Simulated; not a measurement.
# Cs2Zr2Cu2Se6, PBE: a self-consistent calculation at fixed positions

Program: an electronic-structure code (development build), plane waves with its own PAW datasets. The cell matches entry 4320319 of the Crystallography Open Database, at 1.014 times its volume per atom.

## Input

Lengths are in Å, energies in eV and positions fractional. Keys for the starting density, mixing and convergence are left out.

```yaml
crystal:
  lattice:
    - [3.921046, 0.0, 0.0]
    - [1.960523, -7.957121, 0.0]
    - [0.0, 0.0, -10.262229]
  atoms:
    - { symbol: Cs, position: [0.74457, 0.51086, 0.75] }
    - { symbol: Cs, position: [0.25543, 0.48914, 0.25] }
    - { symbol: Zr, position: [0.0, 0.0, 0.0] }
    - { symbol: Zr, position: [0.0, 0.0, 0.5] }
    - { symbol: Cu, position: [0.46521, 0.06958, 0.75] }
    - { symbol: Cu, position: [0.53479, 0.93042, 0.25] }
    - { symbol: Se, position: [0.38538, 0.22924, 0.9511] }
    - { symbol: Se, position: [0.61462, 0.77076, 0.4511] }
    - { symbol: Se, position: [0.61462, 0.77076, 0.0489] }
    - { symbol: Se, position: [0.38538, 0.22924, 0.5489] }
    - { symbol: Se, position: [0.05833, 0.88334, 0.75] }
    - { symbol: Se, position: [0.94167, 0.11666, 0.25] }
kpoints:
  mp_grid: { grid: [5, 3, 2], shift: [0.0, 0.5, 0.0] }
magnetization:
  spin_polarized: false
scf:
  occupations: { method: fermi_dirac }
  lower_state_search: "off"
hamiltonian:
  pseudopotentials: { kind: paw }
  xc: pbe
basis:
  ecutwfc: 420
```

## Result

- Free energy: -65787.6976 eV per cell, -5482.3081 eV per atom (its zero depends on the PAW datasets)
- Energy extrapolated to zero smearing: -65787.6823 eV per cell
- Valence electrons: 176
- k-points at the start of the run: 16
- Spin: not polarised

Electrons near each atom are the smooth valence density's integral over a sphere (radii in Å: Cs 1.40, Zr 1.40, Cu 1.40, Se 1.40). The spheres may overlap, only waves up to 11 Å⁻¹ are summed, and the values aren't ionic charges.

| Atom | Electrons |
|---|---|
| Cs 1 | 6.72 |
| Cs 2 | 6.72 |
| Zr 3 | 9.91 |
| Zr 4 | 9.91 |
| Cu 5 | 18.65 |
| Cu 6 | 18.65 |
| Se 7 | 15.12 |
| Se 8 | 15.12 |
| Se 9 | 15.12 |
| Se 10 | 15.12 |
| Se 11 | 15.18 |
| Se 12 | 15.18 |

Long-wave Fourier components of the smooth valence density, as its integral over the cell times exp(-iG·r), in electrons:

| h k l | d, Å | Re | Im |
|---|---|---|---|
| 0 1 0 | 7.957 | 69.4 | 0.00 |
| 0 1 1 | 6.288 | 12.1 | 0.00 |
| 0 1 -1 | 6.288 | -12.1 | 0.00 |
| 0 0 2 | 5.131 | -10.5 | 0.00 |
| 0 1 2 | 4.312 | -17.6 | 0.00 |
| 0 1 -2 | 4.312 | -17.6 | 0.00 |
| 0 2 0 | 3.979 | -1.53 | 0.00 |
| 1 0 0 | 3.807 | -31.0 | 0.00 |
| 1 1 0 | 3.807 | -31.0 | 0.00 |
| 0 2 1 | 3.709 | 4.69 | 0.00 |
| 0 2 -1 | 3.709 | -4.69 | 0.00 |
| 1 0 1 | 3.570 | 17.0 | 0.00 |
| 1 0 -1 | 3.570 | -17.0 | 0.00 |
| 1 1 1 | 3.570 | -17.0 | 0.00 |

This state isn't known to be the ground state.
